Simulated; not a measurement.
# DyBr3Cs, PBE +U with spin-orbit coupling: a self-consistent calculation at fixed positions

Program: an electronic-structure code (development build), plane waves with its own PAW datasets. The cell is a known structure type with other elements put in, at an estimated volume. It was generated, and needn't be a real material.

## Input

Lengths are in Å, energies in eV and positions fractional. Keys for the starting density, mixing and convergence are left out.

```yaml
crystal:
  lattice:
    - [5.91191076, 0.0, 0.0]
    - [0.0, 5.91191076, 0.0]
    - [0.0, 0.0, 5.91191076]
  atoms:
    - { symbol: Dy, position: [0.0, 0.0, 0.0] }
    - { symbol: Br, position: [0.5, 0.0, 0.0] }
    - { symbol: Br, position: [0.0, 0.5, 0.0] }
    - { symbol: Br, position: [0.0, 0.0, 0.5] }
    - { symbol: Cs, position: [0.5, 0.5, 0.5] }
kpoints:
  mp_grid: { grid: [3, 3, 3], shift: [0.0, 0.0, 0.0] }
magnetization:
  noncollinear: true
  spin_orbit: true
scf:
  occupations: { method: fermi_dirac }
hamiltonian:
  pseudopotentials: { kind: paw_fr }
  xc: pbe
  hubbard:
    projectors: all-electron-ortho-atomic
    sites: [{ species: Dy, l: f, u_eff: 6.46 }]
basis:
  ecutwfc: 420
```

## Result

- Free energy: -24649.3281 eV per cell, -4929.8656 eV per atom (its zero depends on the PAW datasets)
- Energy extrapolated to zero smearing: -24649.3281 eV per cell
- Valence electrons: 50
- k-points at the start of the run: 14 (the crystal's symmetry wasn't imposed)
- Spin: spinor wavefunctions, with every site's spin moment under 0.01 μB

Electrons near each atom are the smooth valence density's integral over a sphere (radii in Å: Dy 1.40, Br 1.40, Cs 1.40). The spheres may overlap, only waves up to 11 Å⁻¹ are summed, and the values aren't ionic charges.

| Atom | Electrons |
|---|---|
| Dy 1 | 17.91 |
| Br 2 | 6.11 |
| Br 3 | 6.11 |
| Br 4 | 6.11 |
| Cs 5 | 6.66 |

Eigenvalues of the Hubbard occupation matrices (spin and orbital together):

- Dy 1 4f: 0.00 0.00 0.00 0.00 1.00 1.00 1.00 1.00 1.00 1.00 1.00 1.00 1.00 1.00

Long-wave Fourier components of the smooth valence density, as its integral over the cell times exp(-iG·r), in electrons:

| h k l | d, Å | Re | Im |
|---|---|---|---|
| 0 0 1 | 5.912 | 16.5 | 0.00 |
| 0 1 0 | 5.912 | 16.5 | 0.00 |
| 1 0 0 | 5.912 | 16.5 | 0.00 |
| 0 1 1 | 4.180 | 15.6 | 0.00 |
| 0 1 -1 | 4.180 | 15.6 | 0.00 |
| 1 0 1 | 4.180 | 15.6 | 0.00 |
| 1 0 -1 | 4.180 | 15.6 | 0.00 |
| 1 1 0 | 4.180 | 15.6 | 0.00 |
| 1 -1 0 | 4.180 | 15.6 | 0.00 |
| 1 1 1 | 3.413 | -0.62 | 0.00 |
| 1 1 -1 | 3.413 | -0.62 | 0.00 |
| 1 -1 1 | 3.413 | -0.62 | 0.00 |
| 1 -1 -1 | 3.413 | -0.62 | 0.00 |
| 0 0 2 | 2.956 | 24.0 | 0.00 |

A later search on this cell and these settings reached a state 554 meV per atom lower, so the state above isn't the ground state. An open f shell has many self-consistent states, and a run often ends in a higher one.
